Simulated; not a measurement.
# Rb4Bi4Cl4, PBE: a self-consistent calculation at fixed positions

Program: an electronic-structure code (development build), plane waves with its own PAW datasets. The cell is a known structure type with other elements put in, at an estimated volume. It was generated, and needn't be a real material.

## Input

Lengths are in Å, energies in eV and positions fractional. Keys for the starting density, mixing and convergence are left out.

```yaml
crystal:
  lattice:
    - [8.493653, 0.0, 0.0]
    - [0.0, 4.378437, 0.0]
    - [0.0, 0.0, 10.949654]
  atoms:
    - { symbol: Rb, position: [0.8214, 0.25, 0.9514] }
    - { symbol: Rb, position: [0.6786, 0.75, 0.4514] }
    - { symbol: Rb, position: [0.3214, 0.25, 0.5486] }
    - { symbol: Rb, position: [0.1786, 0.75, 0.0486] }
    - { symbol: Bi, position: [0.13966, 0.25, 0.8677] }
    - { symbol: Bi, position: [0.36034, 0.75, 0.3677] }
    - { symbol: Bi, position: [0.63966, 0.25, 0.6323] }
    - { symbol: Bi, position: [0.86034, 0.75, 0.1323] }
    - { symbol: Cl, position: [0.5194, 0.25, 0.1927] }
    - { symbol: Cl, position: [0.9806, 0.75, 0.6927] }
    - { symbol: Cl, position: [0.0194, 0.25, 0.3073] }
    - { symbol: Cl, position: [0.4806, 0.75, 0.8073] }
kpoints:
  mp_grid: { grid: [2, 4, 2], shift: [0.0, 0.0, 0.0] }
magnetization:
  spin_polarized: false
scf:
  occupations: { method: fermi_dirac }
  lower_state_search: "off"
hamiltonian:
  pseudopotentials: { kind: paw }
  xc: pbe
basis:
  ecutwfc: 420
```

## Result

- Free energy: -66968.4570 eV per cell, -5580.7048 eV per atom (its zero depends on the PAW datasets)
- Energy extrapolated to zero smearing: -66968.2008 eV per cell
- Valence electrons: 124
- k-points at the start of the run: 12
- Spin: not polarised

Electrons near each atom are the smooth valence density's integral over a sphere (radii in Å: Rb 1.40, Bi 1.40, Cl 1.28). The spheres may overlap, only waves up to 11 Å⁻¹ are summed, and the values aren't ionic charges.

| Atom | Electrons |
|---|---|
| Rb 1 | 7.61 |
| Rb 2 | 7.61 |
| Rb 3 | 7.61 |
| Rb 4 | 7.61 |
| Bi 5 | 12.83 |
| Bi 6 | 12.83 |
| Bi 7 | 12.83 |
| Bi 8 | 12.83 |
| Cl 9 | 6.08 |
| Cl 10 | 6.08 |
| Cl 11 | 6.08 |
| Cl 12 | 6.08 |

Long-wave Fourier components of the smooth valence density, as its integral over the cell times exp(-iG·r), in electrons:

| h k l | d, Å | Re | Im |
|---|---|---|---|
| 1 0 1 | 6.711 | 25.8 | 0.00 |
| 1 0 -1 | 6.711 | 25.8 | 0.00 |
| 0 0 2 | 5.475 | 0.50 | 0.00 |
| 1 0 2 | 4.602 | 22.9 | 0.00 |
| 1 0 -2 | 4.602 | -22.9 | 0.00 |
| 2 0 0 | 4.247 | -2.48 | 0.00 |
| 0 1 1 | 4.066 | 18.8 | 0.00 |
| 0 1 -1 | 4.066 | -18.8 | 0.00 |
| 2 0 1 | 3.959 | 19.6 | 0.00 |
| 2 0 -1 | 3.959 | -19.6 | 0.00 |
| 1 1 1 | 3.667 | -1.27 | 0.00 |
| 1 1 -1 | 3.667 | -1.27 | 0.00 |
| 1 -1 1 | 3.667 | 1.27 | 0.00 |
| 1 -1 -1 | 3.667 | 1.27 | 0.00 |

This state isn't known to be the ground state.
